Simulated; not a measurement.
# Ga4Sn2Er, r2SCAN: a self-consistent calculation at fixed positions

Program: an electronic-structure code (development build), plane waves with its own PAW datasets. The cell is a known structure type with other elements put in, then strained and with its atoms displaced. It was generated, and needn't be a real material.

## Input

Lengths are in Å, energies in eV and positions fractional. Keys for the starting density, mixing and convergence are left out.

```yaml
crystal:
  lattice:
    - [0.074081, 0.145874, 5.650584]
    - [3.635482, -3.521615, 2.781284]
    - [3.43923, 3.399444, -2.690464]
  atoms:
    - { symbol: Ga, position: [0.313329, 0.002922, 0.601602] }
    - { symbol: Ga, position: [0.306663, 0.393466, 0.011864] }
    - { symbol: Ga, position: [0.704926, 0.99605, 0.40081] }
    - { symbol: Ga, position: [0.709799, 0.607923, 0.029014] }
    - { symbol: Sn, position: [0.757229, 0.503486, 0.504599] }
    - { symbol: Sn, position: [0.246365, 0.500627, 0.507655] }
    - { symbol: Er, position: [0.999572, 0.997217, 0.001782] }
kpoints:
  mp_grid: { grid: [4, 4, 4], shift: [0.0, 0.5, 0.0] }
magnetization:
  spin_polarized: false
scf:
  occupations: { method: fermi_dirac }
  lower_state_search: standard
hamiltonian:
  pseudopotentials: { kind: paw }
  xc: r2scan
basis:
  ecutwfc: 500
```

## Result

- Free energy: -39334.5121 eV per cell, -5619.2160 eV per atom (its zero depends on the PAW datasets)
- Energy extrapolated to zero smearing: -39334.2957 eV per cell
- Valence electrons: 102
- k-points at the start of the run: 32
- Spin: not polarised

Electrons near each atom are the smooth valence density's integral over a sphere (radii in Å: Ga 1.40, Sn 1.40, Er 1.40). The spheres may overlap, only waves up to 11 Å⁻¹ are summed, and the values aren't ionic charges.

| Atom | Electrons |
|---|---|
| Ga 1 | 12.01 |
| Ga 2 | 12.04 |
| Ga 3 | 12.06 |
| Ga 4 | 12.08 |
| Sn 5 | 12.38 |
| Sn 6 | 12.38 |
| Er 7 | 19.96 |

Long-wave Fourier components of the smooth valence density, as its integral over the cell times exp(-iG·r), in electrons:

| h k l | d, Å | Re | Im |
|---|---|---|---|
| 0 1 0 | 5.086 | 0.94 | 0.77 |
| 0 0 1 | 4.908 | 0.19 | -2.06 |
| 1 0 0 | 4.523 | 4.80 | 0.80 |
| 1 1 0 | 4.470 | 1.36 | 1.24 |
| 1 0 -1 | 4.353 | 3.00 | -0.05 |
| 1 1 -1 | 4.300 | 6.27 | 0.35 |
| 0 1 1 | 3.535 | 4.06 | 1.17 |
| 0 1 -1 | 3.528 | 2.23 | -1.23 |
| 1 -1 0 | 2.828 | 22.6 | -0.56 |
| 2 1 -1 | 2.822 | 33.7 | -1.02 |
| 1 0 1 | 2.795 | 23.5 | -0.26 |
| 1 2 0 | 2.789 | 23.1 | -0.08 |
| 1 -1 -1 | 2.786 | 23.9 | 1.46 |
| 1 1 1 | 2.784 | 21.8 | 0.51 |

This state isn't known to be the ground state.
